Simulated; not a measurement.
# I2Na2O4H8, PBE: a self-consistent calculation at fixed positions

Program: an electronic-structure code (development build), plane waves with its own PAW datasets. The cell is a slab in vacuum. It was generated, and needn't be a real material.

## Input

Lengths are in Å, energies in eV and positions fractional. Keys for the starting density, mixing and convergence are left out.

```yaml
crystal:
  lattice:
    - [10.836192, 0.0, 0.0]
    - [-0.172446, -7.216354, 0.0]
    - [0.0, 0.0, 10.800493]
  atoms:
    - { symbol: I, position: [0.480482, 0.453436, 0.184553] }
    - { symbol: I, position: [0.882271, 0.258539, 0.072148] }
    - { symbol: Na, position: [0.803339, 0.894055, 0.229404] }
    - { symbol: Na, position: [0.555315, 0.810547, 0.034963] }
    - { symbol: O, position: [0.593763, 0.95717, 0.22929] }
    - { symbol: O, position: [0.777814, 0.740221, 0.043569] }
    - { symbol: O, position: [0.011645, 0.753448, 0.219219] }
    - { symbol: O, position: [0.343953, 0.91999, 0.056369] }
    - { symbol: H, position: [0.083727, 0.827858, 0.263839] }
    - { symbol: H, position: [0.283862, 0.863348, 0.006165] }
    - { symbol: H, position: [0.040409, 0.747735, 0.127595] }
    - { symbol: H, position: [0.335118, 0.970658, 0.126485] }
    - { symbol: H, position: [0.522247, 0.923472, 0.268787] }
    - { symbol: H, position: [0.239808, 0.453675, 0.27853] }
    - { symbol: H, position: [0.57265, 0.098074, 0.216194] }
    - { symbol: H, position: [0.778839, 0.60025, 0.052583] }
kpoints:
  mp_grid: { grid: [2, 3, 1], shift: [0.0, 0.0, 0.0] }
magnetization:
  spin_polarized: false
scf:
  occupations: { method: fermi_dirac }
  lower_state_search: "off"
hamiltonian:
  pseudopotentials: { kind: paw }
  xc: pbe
basis:
  ecutwfc: 420
```

## Result

- Free energy: -20394.6146 eV per cell, -1274.6634 eV per atom (its zero depends on the PAW datasets)
- Energy extrapolated to zero smearing: -20394.4907 eV per cell
- Valence electrons: 84
- k-points at the start of the run: 4
- Spin: not polarised

Electrons near each atom are the smooth valence density's integral over a sphere (radii in Å: I 1.40, Na 1.40, O 0.95, H 0.66). The spheres may overlap, only waves up to 11 Å⁻¹ are summed, and the values aren't ionic charges.

| Atom | Electrons |
|---|---|
| I 1 | 14.99 |
| I 2 | 15.02 |
| Na 3 | 8.26 |
| Na 4 | 8.23 |
| O 5 | 5.97 |
| O 6 | 5.66 |
| O 7 | 5.82 |
| O 8 | 6.14 |
| H 9 | 0.86 |
| H 10 | 1.12 |
| H 11 | 0.87 |
| H 12 | 1.41 |
| H 13 | 1.21 |
| H 14 | 0.43 |
| H 15 | 0.84 |
| H 16 | 0.95 |

Long-wave Fourier components of the smooth valence density, as its integral over the cell times exp(-iG·r), in electrons:

| h k l | d, Å | Re | Im |
|---|---|---|---|
| 1 0 0 | 10.833 | -10.9 | 22.2 |
| 0 0 1 | 10.800 | 47.0 | -53.1 |
| 1 0 1 | 7.649 | 8.20 | 22.2 |
| 1 0 -1 | 7.649 | -17.1 | 5.16 |
| 0 1 0 | 7.216 | 5.62 | 11.1 |
| 1 -1 0 | 6.073 | 4.99 | 13.0 |
| 0 1 1 | 6.000 | 10.1 | 2.07 |
| 0 1 -1 | 6.000 | -3.81 | 5.62 |
| 1 1 0 | 5.941 | 2.67 | -0.82 |
| 2 0 0 | 5.417 | 14.8 | 18.2 |
| 0 0 2 | 5.400 | -4.47 | -39.1 |
| 1 -1 1 | 5.294 | 1.53 | 0.86 |
| 1 -1 -1 | 5.294 | -8.48 | 19.1 |
| 1 1 1 | 5.205 | 14.3 | -21.4 |

This state isn't known to be the ground state.
